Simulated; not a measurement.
# Ag2F8Ni2, r2SCAN: a self-consistent calculation at fixed positions

Program: an electronic-structure code (development build), plane waves with its own PAW datasets. The cell is a known structure type with other elements put in, then strained and with its atoms displaced. It was generated, and needn't be a real material.

## Input

Lengths are in Å, energies in eV and positions fractional. Keys for the starting density, mixing and convergence are left out.

```yaml
crystal:
  lattice:
    - [0.098791, 5.479735, -0.03081]
    - [5.645183, 0.098791, -0.13827]
    - [3.00112, 2.818038, -5.646597]
  atoms:
    - { symbol: Ag, position: [0.240153, 0.2585, 0.501977] }
    - { symbol: Ag, position: [0.760209, 0.768154, 0.478453] }
    - { symbol: F, position: [0.555037, 0.027204, 0.253099] }
    - { symbol: F, position: [0.062396, 0.229028, 0.231428] }
    - { symbol: F, position: [0.229243, 0.740293, 0.213908] }
    - { symbol: F, position: [0.703011, 0.563198, 0.240303] }
    - { symbol: F, position: [0.944971, 0.812642, 0.750396] }
    - { symbol: F, position: [0.462593, 0.935954, 0.765433] }
    - { symbol: F, position: [0.260788, 0.44337, 0.783947] }
    - { symbol: F, position: [0.779618, 0.276382, 0.772468] }
    - { symbol: Ni, position: [0.531738, 0.99972, 0.985294] }
    - { symbol: Ni, position: [0.999789, 0.511663, 0.988112] }
kpoints:
  mp_grid: { grid: [4, 4, 3], shift: [0.0, 0.5, 0.5] }
magnetization:
  spin_polarized: false
scf:
  occupations: { method: cold, width: 0.0112 }
  lower_state_search: "off"
hamiltonian:
  pseudopotentials: { kind: paw }
  xc: r2scan
basis:
  ecutwfc: 500
```

## Result

- Free energy: -33370.8037 eV per cell, -2780.9003 eV per atom (its zero depends on the PAW datasets)
- Energy extrapolated to zero smearing: -33370.8036 eV per cell
- Valence electrons: 130
- k-points at the start of the run: 24
- Spin: not polarised

Electrons near each atom are the smooth valence density's integral over a sphere (radii in Å: Ag 1.40, F 0.96, Ni 1.38). The spheres may overlap, only waves up to 11 Å⁻¹ are summed, and the values aren't ionic charges.

| Atom | Electrons |
|---|---|
| Ag 1 | 17.60 |
| Ag 2 | 17.62 |
| F 3 | 6.65 |
| F 4 | 6.67 |
| F 5 | 6.69 |
| F 6 | 6.66 |
| F 7 | 6.67 |
| F 8 | 6.65 |
| F 9 | 6.72 |
| F 10 | 6.76 |
| Ni 11 | 18.32 |
| Ni 12 | 18.10 |

Long-wave Fourier components of the smooth valence density, as its integral over the cell times exp(-iG·r), in electrons:

| h k l | d, Å | Re | Im |
|---|---|---|---|
| 0 0 1 | 5.557 | 4.72 | 0.59 |
| 0 1 1 | 5.127 | 1.31 | 1.77 |
| 0 1 0 | 4.934 | 3.18 | 2.42 |
| 1 0 1 | 4.931 | -0.22 | 2.65 |
| 1 0 0 | 4.894 | 1.70 | 3.17 |
| 1 1 1 | 3.999 | -12.9 | 1.60 |
| 1 -1 0 | 3.861 | -10.7 | 7.65 |
| 1 1 2 | 3.310 | -54.7 | -2.46 |
| 1 -1 -1 | 3.210 | -53.7 | 5.22 |
| 1 1 0 | 3.185 | -55.1 | 4.42 |
| 0 1 2 | 3.166 | -2.26 | -0.33 |
| 1 -1 1 | 3.133 | -54.9 | -3.31 |
| 1 0 2 | 3.082 | -3.01 | -1.40 |
| 1 0 -1 | 3.055 | -1.77 | -0.13 |

This state isn't known to be the ground state.
